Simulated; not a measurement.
# Tb2RuIn, PBE: a self-consistent calculation at fixed positions

Program: an electronic-structure code (development build), plane waves with its own PAW datasets. The cell is a known structure type with other elements put in, then strained and with its atoms displaced. It was generated, and needn't be a real material.

## Input

Lengths are in Å, energies in eV and positions fractional. Keys for the starting density, mixing and convergence are left out.

```yaml
crystal:
  lattice:
    - [3.424939, 0.000593, 0.015907]
    - [0.000593, 3.431246, 0.001545]
    - [0.034642, 0.003365, 7.437026]
  atoms:
    - { symbol: Tb, position: [0.490744, 0.512767, 0.228311] }
    - { symbol: Tb, position: [0.5077, 0.530073, 0.800592] }
    - { symbol: Ru, position: [0.01329, 0.973777, 0.999605] }
    - { symbol: In, position: [0.981997, 0.020575, 0.493151] }
kpoints:
  mp_grid: { grid: [5, 5, 3], shift: [0.5, 0.0, 0.0] }
magnetization:
  spin_polarized: false
scf:
  occupations: { method: fermi_dirac }
  lower_state_search: "off"
hamiltonian:
  pseudopotentials: { kind: paw }
  xc: pbe
basis:
  ecutwfc: 420
```

## Result

- Free energy: -31355.1749 eV per cell, -7838.7937 eV per atom (its zero depends on the PAW datasets)
- Energy extrapolated to zero smearing: -31354.4350 eV per cell
- Valence electrons: 67
- k-points at the start of the run: 38
- Spin: not polarised

Electrons near each atom are the smooth valence density's integral over a sphere (radii in Å: Tb 1.40, Ru 1.40, In 1.40). The spheres may overlap, only waves up to 11 Å⁻¹ are summed, and the values aren't ionic charges.

| Atom | Electrons |
|---|---|
| Tb 1 | 17.06 |
| Tb 2 | 17.10 |
| Ru 3 | 15.18 |
| In 4 | 11.57 |

Long-wave Fourier components of the smooth valence density, as its integral over the cell times exp(-iG·r), in electrons:

| h k l | d, Å | Re | Im |
|---|---|---|---|
| 0 0 1 | 7.437 | 10.7 | -1.17 |
| 0 0 2 | 3.718 | -3.43 | 5.23 |
| 0 1 0 | 3.431 | -6.27 | 4.15 |
| 1 0 0 | 3.425 | -6.34 | -0.08 |
| 1 0 1 | 3.122 | -4.33 | -1.47 |
| 0 1 1 | 3.117 | -4.42 | 3.87 |
| 0 1 -1 | 3.115 | -1.94 | 3.17 |
| 1 0 -1 | 3.100 | -1.92 | -1.81 |
| 1 0 2 | 2.531 | 31.6 | -2.46 |
| 0 1 2 | 2.523 | 30.9 | -4.33 |
| 0 1 -2 | 2.521 | 32.5 | 0.80 |
| 1 0 -2 | 2.507 | 32.3 | 2.85 |
| 0 0 3 | 2.479 | -10.3 | 2.60 |
| 1 1 0 | 2.424 | 32.7 | -1.95 |

This state isn't known to be the ground state.
